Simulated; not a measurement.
# RbZn4As3, PBE: a self-consistent calculation at fixed positions

Program: an electronic-structure code (development build), plane waves with its own PAW datasets. The cell is strained, with displaced atoms. It was generated, and needn't be a real material.

## Input

Lengths are in Å, energies in eV and positions fractional. Keys for the starting density, mixing and convergence are left out.

```yaml
crystal:
  lattice:
    - [4.433404, -0.167035, 0.101403]
    - [-0.167035, 4.160669, -0.101201]
    - [0.25172, -0.25122, 10.278178]
  atoms:
    - { symbol: Rb, position: [0.073444, 0.945376, 0.481711] }
    - { symbol: Zn, position: [0.992003, 0.501787, 0.16319] }
    - { symbol: Zn, position: [0.479713, 0.965558, 0.136944] }
    - { symbol: Zn, position: [0.980143, 0.507168, 0.839133] }
    - { symbol: Zn, position: [0.505098, 0.968146, 0.866448] }
    - { symbol: As, position: [0.451416, 0.477144, 0.262421] }
    - { symbol: As, position: [0.526427, 0.632947, 0.719546] }
    - { symbol: As, position: [0.969793, 0.974797, 0.985638] }
kpoints:
  mp_grid: { grid: [4, 4, 2], shift: [0.5, 0.5, 0.5] }
magnetization:
  spin_polarized: false
scf:
  occupations: { method: fermi_dirac }
  lower_state_search: "off"
hamiltonian:
  pseudopotentials: { kind: paw }
  xc: pbe
basis:
  ecutwfc: 420
```

## Result

- Free energy: -31112.1161 eV per cell, -3889.0145 eV per atom (its zero depends on the PAW datasets)
- Energy extrapolated to zero smearing: -31112.1010 eV per cell
- Valence electrons: 102
- k-points at the start of the run: 16
- Spin: not polarised

Electrons near each atom are the smooth valence density's integral over a sphere (radii in Å: Rb 1.40, Zn 1.40, As 1.40). The spheres may overlap, only waves up to 11 Å⁻¹ are summed, and the values aren't ionic charges.

| Atom | Electrons |
|---|---|
| Rb 1 | 7.45 |
| Zn 2 | 11.25 |
| Zn 3 | 11.32 |
| Zn 4 | 11.24 |
| Zn 5 | 11.75 |
| As 6 | 14.24 |
| As 7 | 14.37 |
| As 8 | 14.25 |

Long-wave Fourier components of the smooth valence density, as its integral over the cell times exp(-iG·r), in electrons:

| h k l | d, Å | Re | Im |
|---|---|---|---|
| 0 0 1 | 10.261 | 29.6 | -0.06 |
| 0 0 2 | 5.131 | -17.8 | 1.14 |
| 1 0 0 | 4.420 | -6.63 | -1.26 |
| 0 1 0 | 4.148 | -3.24 | 15.6 |
| 1 0 1 | 4.127 | -0.64 | 5.21 |
| 1 0 -1 | 3.995 | 14.9 | 4.69 |
| 0 1 -1 | 3.909 | 21.4 | -2.89 |
| 0 1 1 | 3.786 | 0.84 | 5.52 |
| 1 0 2 | 3.425 | 28.7 | 6.24 |
| 0 0 3 | 3.421 | -18.3 | 3.56 |
| 0 1 -2 | 3.301 | 35.1 | -7.19 |
| 1 0 -2 | 3.277 | 29.3 | -4.15 |
| 0 1 2 | 3.155 | 38.6 | 0.41 |
| 1 -1 0 | 3.146 | -2.06 | 6.10 |

This state isn't known to be the ground state.
